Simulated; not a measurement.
# SnNiSe4Cu2, PBE: a self-consistent calculation at fixed positions

Program: an electronic-structure code (development build), plane waves with its own PAW datasets. The cell is a known structure type with other elements put in, then strained and with its atoms displaced. It was generated, and needn't be a real material.

## Input

Lengths are in Å, energies in eV and positions fractional. Keys for the starting density, mixing and convergence are left out.

```yaml
crystal:
  lattice:
    - [-0.016209, 5.651127, 0.12284]
    - [5.701039, -0.016209, -0.130547]
    - [2.972936, 2.694644, -5.648309]
  atoms:
    - { symbol: Sn, position: [0.495266, 0.49228, 0.001473] }
    - { symbol: Ni, position: [0.998588, 0.99772, 0.0019] }
    - { symbol: Se, position: [0.374353, 0.380825, 0.732928] }
    - { symbol: Se, position: [0.630765, 0.11362, 0.267785] }
    - { symbol: Se, position: [0.888497, 0.895377, 0.733023] }
    - { symbol: Se, position: [0.117428, 0.621944, 0.270044] }
    - { symbol: Cu, position: [0.747, 0.244204, 0.504765] }
    - { symbol: Cu, position: [0.243631, 0.744927, 0.499862] }
kpoints:
  mp_grid: { grid: [4, 4, 3], shift: [0.5, 0.0, 0.5] }
magnetization:
  spin_polarized: false
scf:
  occupations: { method: fermi_dirac }
  lower_state_search: "off"
hamiltonian:
  pseudopotentials: { kind: paw }
  xc: pbe
basis:
  ecutwfc: 420
```

## Result

- Free energy: -46992.1581 eV per cell, -5874.0198 eV per atom (its zero depends on the PAW datasets)
- Energy extrapolated to zero smearing: -46992.0561 eV per cell
- Valence electrons: 134
- k-points at the start of the run: 24
- Spin: not polarised

Electrons near each atom are the smooth valence density's integral over a sphere (radii in Å: Sn 1.40, Ni 1.38, Se 1.40, Cu 1.40). The spheres may overlap, only waves up to 11 Å⁻¹ are summed, and the values aren't ionic charges.

| Atom | Electrons |
|---|---|
| Sn 1 | 12.31 |
| Ni 2 | 17.39 |
| Se 3 | 15.13 |
| Se 4 | 15.13 |
| Se 5 | 15.11 |
| Se 6 | 15.11 |
| Cu 7 | 18.64 |
| Cu 8 | 18.63 |

Long-wave Fourier components of the smooth valence density, as its integral over the cell times exp(-iG·r), in electrons:

| h k l | d, Å | Re | Im |
|---|---|---|---|
| 0 0 1 | 5.636 | -13.2 | 0.24 |
| 0 1 1 | 5.181 | 6.94 | -0.16 |
| 1 0 0 | 5.139 | 7.02 | -0.25 |
| 0 1 0 | 4.993 | 6.43 | -0.72 |
| 1 0 1 | 4.964 | 5.57 | -0.11 |
| 1 -1 0 | 4.019 | -7.25 | 1.95 |
| 1 1 1 | 4.002 | -7.23 | -2.06 |
| 1 -1 -1 | 3.374 | 54.0 | -46.2 |
| 1 1 2 | 3.265 | 50.7 | -43.7 |
| 1 1 0 | 3.261 | 54.4 | 48.3 |
| 0 1 2 | 3.205 | 3.08 | -0.26 |
| 1 0 -1 | 3.193 | 3.97 | 0.03 |
| 1 -1 1 | 3.179 | 52.5 | 43.4 |
| 0 1 -1 | 3.072 | 3.86 | -0.45 |

This state isn't known to be the ground state.
